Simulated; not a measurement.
# ZrCo3B2, a composed functional: a self-consistent calculation at fixed positions

Program: an electronic-structure code (development build), plane waves with its own PAW datasets. The cell is strained, with displaced atoms. It was generated, and needn't be a real material.

## Input

Lengths are in Å, energies in eV and positions fractional. Keys for the starting density, mixing and convergence are left out.

```yaml
crystal:
  lattice:
    - [2.28965, 4.180136, -0.017584]
    - [-2.560957, 4.336775, 0.032521]
    - [-0.031353, 0.005396, 3.00916]
  atoms:
    - { symbol: Zr, position: [0.009411, 0.990899, 0.99218] }
    - { symbol: Co, position: [0.534945, 0.467446, 0.482136] }
    - { symbol: Co, position: [0.514274, 0.997051, 0.505143] }
    - { symbol: Co, position: [0.017059, 0.499417, 0.529176] }
    - { symbol: B, position: [0.32569, 0.350758, 0.955055] }
    - { symbol: B, position: [0.649085, 0.650837, 0.033086] }
kpoints:
  mp_grid: { grid: [5, 4, 6], shift: [0.0, 0.0, 0.0] }
magnetization:
  spin_polarized: false
scf:
  occupations: { method: fermi_dirac }
  lower_state_search: "off"
hamiltonian:
  pseudopotentials: { kind: paw }
  xc: { exchange: { slater: 0.84, b88: 0.16 }, correlation: lda }
basis:
  ecutwfc: 420
```

## Result

- Free energy: -19646.1846 eV per cell, -3274.3641 eV per atom (its zero depends on the PAW datasets)
- Energy extrapolated to zero smearing: -19646.1357 eV per cell
- Valence electrons: 69
- k-points at the start of the run: 62
- Spin: not polarised

Electrons near each atom are the smooth valence density's integral over a sphere (radii in Å: Zr 1.40, Co 1.39, B 1.15). The spheres may overlap, only waves up to 11 Å⁻¹ are summed, and the values aren't ionic charges.

| Atom | Electrons |
|---|---|
| Zr 1 | 10.07 |
| Co 2 | 17.75 |
| Co 3 | 17.38 |
| Co 4 | 17.67 |
| B 5 | 3.32 |
| B 6 | 3.14 |

Long-wave Fourier components of the smooth valence density, as its integral over the cell times exp(-iG·r), in electrons:

| h k l | d, Å | Re | Im |
|---|---|---|---|
| 0 1 0 | 4.329 | -8.46 | -2.27 |
| 1 1 0 | 4.252 | -7.76 | 2.20 |
| 1 0 0 | 4.097 | -8.14 | 2.23 |
| 0 0 1 | 3.009 | -29.1 | 1.72 |
| 1 2 0 | 2.518 | -4.70 | -2.29 |
| 0 1 1 | 2.494 | 14.5 | 2.12 |
| 1 1 1 | 2.459 | 14.1 | -5.40 |
| 1 1 -1 | 2.453 | 15.5 | 1.70 |
| 0 1 -1 | 2.448 | 14.0 | 2.66 |
| 1 0 -1 | 2.444 | 13.6 | -5.72 |
| 1 -1 0 | 2.421 | -5.82 | -2.43 |
| 1 0 1 | 2.406 | 15.2 | 0.56 |
| 2 1 0 | 2.381 | -4.64 | 3.18 |
| 0 2 0 | 2.164 | 33.0 | 4.95 |

This state isn't known to be the ground state.
